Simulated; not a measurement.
# Mn3Rh3P3, r2SCAN: a self-consistent calculation at fixed positions

Program: an electronic-structure code (development build), plane waves with its own PAW datasets. The cell is a known structure type with other elements put in, at an estimated volume. It was generated, and needn't be a real material.

## Input

Lengths are in Å, energies in eV and positions fractional. Keys for the starting density, mixing and convergence are left out.

```yaml
crystal:
  lattice:
    - [6.312868, 0.0, 0.0]
    - [-3.156434, 5.467107, 0.0]
    - [0.0, 0.0, 3.617092]
  atoms:
    - { symbol: Mn, position: [0.58, 0.0, 0.5] }
    - { symbol: Mn, position: [0.42, 0.42, 0.5] }
    - { symbol: Mn, position: [0.0, 0.58, 0.5] }
    - { symbol: Rh, position: [0.255, 0.0, 0.0] }
    - { symbol: Rh, position: [0.745, 0.745, 0.0] }
    - { symbol: Rh, position: [0.0, 0.255, 0.0] }
    - { symbol: P, position: [0.0, 0.0, 0.5] }
    - { symbol: P, position: [0.3333, 0.6667, 0.0] }
    - { symbol: P, position: [0.6667, 0.3333, 0.0] }
kpoints:
  mp_grid: { grid: [4, 4, 5], shift: [0.0, 0.0, 0.0] }
magnetization:
  spin_polarized: false
scf:
  occupations: { method: gaussian, width: 0.0939 }
  lower_state_search: "off"
hamiltonian:
  pseudopotentials: { kind: paw }
  xc: r2scan
basis:
  ecutwfc: 500
```

## Result

- Free energy: -33235.5839 eV per cell, -3692.8427 eV per atom (its zero depends on the PAW datasets)
- Energy extrapolated to zero smearing: -33235.5555 eV per cell
- Valence electrons: 111
- k-points at the start of the run: 21
- Spin: not polarised

Electrons near each atom are the smooth valence density's integral over a sphere (radii in Å: Mn 1.40, Rh 1.40, P 1.39). The spheres may overlap, only waves up to 11 Å⁻¹ are summed, and the values aren't ionic charges.

| Atom | Electrons |
|---|---|
| Mn 1 | 14.36 |
| Mn 2 | 14.36 |
| Mn 3 | 14.36 |
| Rh 4 | 16.59 |
| Rh 5 | 16.59 |
| Rh 6 | 16.59 |
| P 7 | 5.13 |
| P 8 | 4.93 |
| P 9 | 4.93 |

Long-wave Fourier components of the smooth valence density, as its integral over the cell times exp(-iG·r), in electrons:

| h k l | d, Å | Re | Im |
|---|---|---|---|
| 1 0 0 | 5.467 | 3.74 | 0.00 |
| 0 1 0 | 5.467 | 3.74 | 0.00 |
| 1 -1 0 | 5.467 | 3.73 | 0.00 |
| 0 0 1 | 3.617 | 4.68 | 0.00 |
| 1 1 0 | 3.156 | -19.2 | -3.67 |
| 2 -1 0 | 3.156 | -19.2 | 3.67 |
| 1 -2 0 | 3.156 | -19.2 | -3.67 |
| 0 1 1 | 3.017 | 14.4 | 0.00 |
| 0 1 -1 | 3.017 | 14.4 | 0.00 |
| 1 0 1 | 3.017 | 14.4 | 0.00 |
| 1 0 -1 | 3.017 | 14.4 | 0.00 |
| 1 -1 1 | 3.017 | 14.4 | 0.00 |
| 1 -1 -1 | 3.017 | 14.4 | 0.00 |
| 2 0 0 | 2.734 | 10.4 | 0.00 |

This state isn't known to be the ground state.
